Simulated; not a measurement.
# B4Er2Co4, PBE: a self-consistent calculation at fixed positions

Program: an electronic-structure code (development build), plane waves with its own PAW datasets. The cell matches entry 1510992 of the Crystallography Open Database, at 0.976 times its volume per atom.

## Input

Lengths are in Å, energies in eV and positions fractional. Keys for the starting density, mixing and convergence are left out.

```yaml
crystal:
  lattice:
    - [0.0, 3.51691517, 0.0]
    - [1.75845759, -1.75845759, 4.54421155]
    - [-3.51691517, 0.0, 9.08842311]
  atoms:
    - { symbol: B, position: [0.1875, 0.375, 0.1875] }
    - { symbol: B, position: [0.6875, 0.375, 0.6875] }
    - { symbol: B, position: [0.3125, 0.625, 0.3125] }
    - { symbol: B, position: [0.8125, 0.625, 0.8125] }
    - { symbol: Er, position: [0.0, 0.0, 0.0], spin: 3.0 }
    - { symbol: Er, position: [0.5, 0.0, 0.5], spin: 3.0 }
    - { symbol: Co, position: [0.125, 0.25, 0.625], spin: 3.0 }
    - { symbol: Co, position: [0.625, 0.25, 0.125], spin: 3.0 }
    - { symbol: Co, position: [0.375, 0.75, 0.875], spin: 3.0 }
    - { symbol: Co, position: [0.875, 0.75, 0.375], spin: 3.0 }
kpoints:
  mp_grid: { grid: [6, 6, 3], shift: [0.0, 0.0, 0.0] }
magnetization:
  spin_polarized: true
scf:
  occupations: { method: fermi_dirac, width: 0.0175 }
hamiltonian:
  pseudopotentials: { kind: paw }
  xc: pbe
basis:
  ecutwfc: 420
```

## Result

- Free energy: -45307.2951 eV per cell, -4530.7295 eV per atom (its zero depends on the PAW datasets)
- Energy extrapolated to zero smearing: -45307.2908 eV per cell
- Valence electrons: 124
- k-points at the start of the run: 56 (the crystal's symmetry wasn't imposed)
- Spin: collinear
- Total spin moment of the cell: about 5.8 μB

Electrons near each atom are the smooth valence density's integral over a sphere (radii in Å: B 1.15, Er 1.40, Co 1.39). The spheres may overlap, only waves up to 11 Å⁻¹ are summed, and the values aren't ionic charges. The spin moments are the program's own, from other spheres that don't overlap.

| Atom | Electrons | Spin moment, μB |
|---|---|---|
| B 1 | 2.92 | 0.00 |
| B 2 | 2.92 | 0.00 |
| B 3 | 2.92 | 0.00 |
| B 4 | 2.92 | 0.00 |
| Er 5 | 20.01 | 2.75 |
| Er 6 | 20.01 | 2.75 |
| Co 7 | 17.38 | 0.07 |
| Co 8 | 17.38 | 0.07 |
| Co 9 | 17.38 | 0.07 |
| Co 10 | 17.38 | 0.07 |

Long-wave Fourier components of the smooth valence density, as its integral over the cell times exp(-iG·r), in electrons:

| h k l | d, Å | Re | Im |
|---|---|---|---|
| 0 1 2 | 4.544 | -23.5 | 0.00 |
| 0 0 2 | 3.280 | 26.1 | 0.00 |
| 0 1 0 | 3.280 | 26.1 | 0.00 |
| 1 -1 -1 | 3.280 | 26.1 | 0.00 |
| 1 0 1 | 3.280 | 26.1 | 0.00 |
| 1 -1 1 | 2.487 | -16.2 | 0.00 |
| 1 0 -1 | 2.487 | -16.2 | 0.00 |
| 0 1 4 | 2.295 | 25.6 | 0.00 |
| 1 -2 -3 | 2.295 | 25.6 | 0.00 |
| 0 2 2 | 2.295 | 25.6 | 0.00 |
| 1 1 3 | 2.295 | 25.6 | 0.00 |
| 0 2 4 | 2.272 | 62.1 | 0.00 |
| 1 0 3 | 2.182 | 63.2 | 0.00 |
| 1 -2 -1 | 2.182 | 63.2 | 0.00 |

This state isn't known to be the ground state. An open f shell has many self-consistent states, and a run often ends in a higher one.
